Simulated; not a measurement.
# DyEu, a composed functional: a self-consistent calculation at fixed positions

Program: an electronic-structure code (development build), plane waves with its own PAW datasets. The cell is a known structure type with other elements put in, at an estimated volume. It was generated, and needn't be a real material.

## Input

Lengths are in Å, energies in eV and positions fractional. Keys for the starting density, mixing and convergence are left out.

```yaml
crystal:
  lattice:
    - [0.0, 3.15497246, 3.15497246]
    - [3.15497246, 0.0, 3.15497246]
    - [3.15497246, 3.15497246, 0.0]
  atoms:
    - { symbol: Dy, position: [0.0, 0.0, 0.0], spin: 5.0 }
    - { symbol: Eu, position: [0.5, 0.5, 0.5], spin: 7.0 }
kpoints:
  mp_grid: { grid: [3, 3, 3], shift: [0, 0, 0] }
magnetization:
  spin_polarized: true
scf:
  occupations: { method: fermi_dirac }
hamiltonian:
  pseudopotentials: { kind: paw }
  xc: { exchange: pbesol, correlation: pbesol, exx: { coeff: 0.208 } }
basis:
  ecutwfc: 420
```

## Result

The hybrid ran on the mesh above. Its free energy and density were then corrected to a 5×5×5 mesh, by adding the change that a PBEsol run showed between the two meshes.

- Free energy: -19207.9326 eV per cell, -9603.9663 eV per atom (its zero depends on the PAW datasets)
- Valence electrons: 37
- Spin: collinear
- Total spin moment of the cell: about 12.8 μB

Electrons near each atom are the smooth valence density's integral over a sphere (radii in Å: Dy 1.40, Eu 1.40). The spheres may overlap, only waves up to 11 Å⁻¹ are summed, and the values aren't ionic charges. The spin moments are the program's own, from other spheres that don't overlap.

| Atom | Electrons | Spin moment, μB |
|---|---|---|
| Dy 1 | 17.80 | 5.52 |
| Eu 2 | 15.03 | 7.12 |

Long-wave Fourier components of the smooth valence density, as its integral over the cell times exp(-iG·r), in electrons:

| h k l | d, Å | Re | Im |
|---|---|---|---|
| 0 1 0 | 3.643 | 2.77 | 0.00 |
| 1 0 0 | 3.643 | 2.78 | 0.00 |
| 0 0 1 | 3.643 | 2.77 | 0.00 |
| 1 1 1 | 3.643 | 2.78 | 0.00 |
| 0 1 1 | 3.155 | 22.9 | 0.00 |
| 1 0 1 | 3.155 | 22.9 | 0.00 |
| 1 1 0 | 3.155 | 22.9 | 0.00 |
| 1 2 1 | 2.231 | 16.8 | 0.00 |
| 1 -1 0 | 2.231 | 16.8 | 0.00 |
| 2 1 1 | 2.231 | 16.9 | 0.00 |
| 0 1 -1 | 2.231 | 16.8 | 0.00 |
| 1 0 -1 | 2.231 | 16.8 | 0.00 |
| 1 1 2 | 2.231 | 16.8 | 0.00 |
| 0 2 1 | 1.903 | 2.45 | 0.00 |

This state isn't known to be the ground state. An open f shell has many self-consistent states, and a run often ends in a higher one.
